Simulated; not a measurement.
# Eu2Cl2O4H4, PBE: a self-consistent calculation at fixed positions

Program: an electronic-structure code (development build), plane waves with its own PAW datasets. The cell is strained, with displaced atoms. It was generated, and needn't be a real material.

## Input

Lengths are in Å, energies in eV and positions fractional. Keys for the starting density, mixing and convergence are left out.

```yaml
crystal:
  lattice:
    - [6.147328, 0.000345, -0.000243]
    - [0.000212, 3.773498, 0.000306]
    - [-2.523364, 0.000362, 6.223604]
  atoms:
    - { symbol: Eu, position: [0.308303, 0.247672, 0.130469] }
    - { symbol: Eu, position: [0.69319, 0.74781, 0.869959] }
    - { symbol: Cl, position: [0.244522, 0.754545, 0.439809] }
    - { symbol: Cl, position: [0.754039, 0.255124, 0.56491] }
    - { symbol: O, position: [0.09766, 0.752333, 0.917855] }
    - { symbol: O, position: [0.899256, 0.251556, 0.081095] }
    - { symbol: O, position: [0.566209, 0.744253, 0.16107] }
    - { symbol: O, position: [0.430104, 0.249827, 0.83484] }
    - { symbol: H, position: [0.06592, 0.745728, 0.765084] }
    - { symbol: H, position: [0.934046, 0.2561, 0.235939] }
    - { symbol: H, position: [0.683942, 0.748135, 0.308973] }
    - { symbol: H, position: [0.314653, 0.246946, 0.693563] }
kpoints:
  mp_grid: { grid: [3, 5, 3], shift: [0.5, 0.0, 0.0] }
magnetization:
  spin_polarized: false
scf:
  occupations: { method: fermi_dirac }
  lower_state_search: "off"
hamiltonian:
  pseudopotentials: { kind: paw }
  xc: pbe
basis:
  ecutwfc: 420
```

## Result

- Free energy: -22025.0963 eV per cell, -1835.4247 eV per atom (its zero depends on the PAW datasets)
- Energy extrapolated to zero smearing: -22024.3445 eV per cell
- Valence electrons: 76
- k-points at the start of the run: 23
- Spin: not polarised

Electrons near each atom are the smooth valence density's integral over a sphere (radii in Å: Eu 1.40, Cl 1.28, O 0.95, H 0.66). The spheres may overlap, only waves up to 11 Å⁻¹ are summed, and the values aren't ionic charges.

| Atom | Electrons |
|---|---|
| Eu 1 | 14.68 |
| Eu 2 | 14.69 |
| Cl 3 | 6.25 |
| Cl 4 | 6.25 |
| O 5 | 5.86 |
| O 6 | 5.85 |
| O 7 | 5.85 |
| O 8 | 5.88 |
| H 9 | 1.05 |
| H 10 | 1.02 |
| H 11 | 1.01 |
| H 12 | 1.11 |

Long-wave Fourier components of the smooth valence density, as its integral over the cell times exp(-iG·r), in electrons:

| h k l | d, Å | Re | Im |
|---|---|---|---|
| 0 0 1 | 6.223 | 23.9 | 0.26 |
| 1 0 0 | 5.697 | -9.81 | 0.01 |
| 1 0 -1 | 5.312 | 9.94 | 0.07 |
| 0 1 0 | 3.773 | -0.20 | -0.01 |
| 1 0 1 | 3.584 | -13.4 | 0.25 |
| 1 0 -2 | 3.303 | 14.0 | -0.22 |
| 0 1 1 | 3.227 | -8.52 | -0.02 |
| 0 1 -1 | 3.227 | 8.41 | 0.13 |
| 1 1 0 | 3.146 | -9.92 | -0.52 |
| 1 -1 0 | 3.146 | 10.2 | -0.79 |
| 0 0 2 | 3.112 | 2.67 | -0.21 |
| 1 1 -1 | 3.076 | -9.00 | -0.04 |
| 1 -1 -1 | 3.076 | 9.28 | -0.04 |
| 2 0 -1 | 3.062 | -4.94 | 0.40 |

This state isn't known to be the ground state.
